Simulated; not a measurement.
# Pb2GeCl6, HSE06: a self-consistent calculation at fixed positions

Program: an electronic-structure code (development build), plane waves with its own PAW datasets. The cell is a known structure type with other elements put in, at an estimated volume. It was generated, and needn't be a real material.

## Input

Lengths are in Å, energies in eV and positions fractional. Keys for the starting density, mixing and convergence are left out.

```yaml
crystal:
  lattice:
    - [0.0, 4.910138, 4.910138]
    - [4.910138, 0.0, 4.910138]
    - [4.910138, 4.910138, 0.0]
  atoms:
    - { symbol: Pb, position: [0.25, 0.25, 0.25] }
    - { symbol: Pb, position: [0.75, 0.75, 0.75] }
    - { symbol: Ge, position: [0.0, 0.0, 0.0] }
    - { symbol: Cl, position: [0.77, 0.23, 0.23] }
    - { symbol: Cl, position: [0.23, 0.77, 0.23] }
    - { symbol: Cl, position: [0.23, 0.77, 0.77] }
    - { symbol: Cl, position: [0.77, 0.23, 0.77] }
    - { symbol: Cl, position: [0.23, 0.23, 0.77] }
    - { symbol: Cl, position: [0.77, 0.77, 0.23] }
kpoints:
  mp_grid: { grid: [2, 2, 2], shift: [0, 0, 0] }
magnetization:
  spin_polarized: false
scf:
  occupations: { method: fermi_dirac }
hamiltonian:
  pseudopotentials: { kind: paw }
  xc: hse06
basis:
  ecutwfc: 420
```

## Result

The hybrid ran on the mesh above. Its free energy and density were then corrected to a 3×3×3 mesh, by adding the change that a PBE run showed between the two meshes.

- Free energy: -34601.3965 eV per cell, -3844.5996 eV per atom (its zero depends on the PAW datasets)
- Valence electrons: 84
- k-points at the start of the run: 3
- Spin: not polarised

Electrons near each atom are the smooth valence density's integral over a sphere (radii in Å: Pb 1.40, Ge 1.40, Cl 1.28). The spheres may overlap, only waves up to 11 Å⁻¹ are summed, and the values aren't ionic charges.

| Atom | Electrons |
|---|---|
| Pb 1 | 11.66 |
| Pb 2 | 11.66 |
| Ge 3 | 13.46 |
| Cl 4 | 6.26 |
| Cl 5 | 6.26 |
| Cl 6 | 6.26 |
| Cl 7 | 6.26 |
| Cl 8 | 6.26 |
| Cl 9 | 6.26 |

Long-wave Fourier components of the smooth valence density, as its integral over the cell times exp(-iG·r), in electrons:

| h k l | d, Å | Re | Im |
|---|---|---|---|
| 0 0 1 | 5.670 | 16.5 | 0.00 |
| 0 1 0 | 5.670 | 16.5 | 0.00 |
| 1 0 0 | 5.670 | 16.5 | 0.00 |
| 1 1 1 | 5.670 | 16.5 | 0.00 |
| 0 1 1 | 4.910 | 1.96 | 0.00 |
| 1 0 1 | 4.910 | 1.96 | 0.00 |
| 1 1 0 | 4.910 | 1.96 | 0.00 |
| 0 1 -1 | 3.472 | 19.2 | 0.00 |
| 1 0 -1 | 3.472 | 19.2 | 0.00 |
| 1 1 2 | 3.472 | 19.2 | 0.00 |
| 1 -1 0 | 3.472 | 19.2 | 0.00 |
| 1 2 1 | 3.472 | 19.2 | 0.00 |
| 2 1 1 | 3.472 | 19.2 | 0.00 |
| 0 1 2 | 2.961 | 8.60 | 0.00 |

This state isn't known to be the ground state.
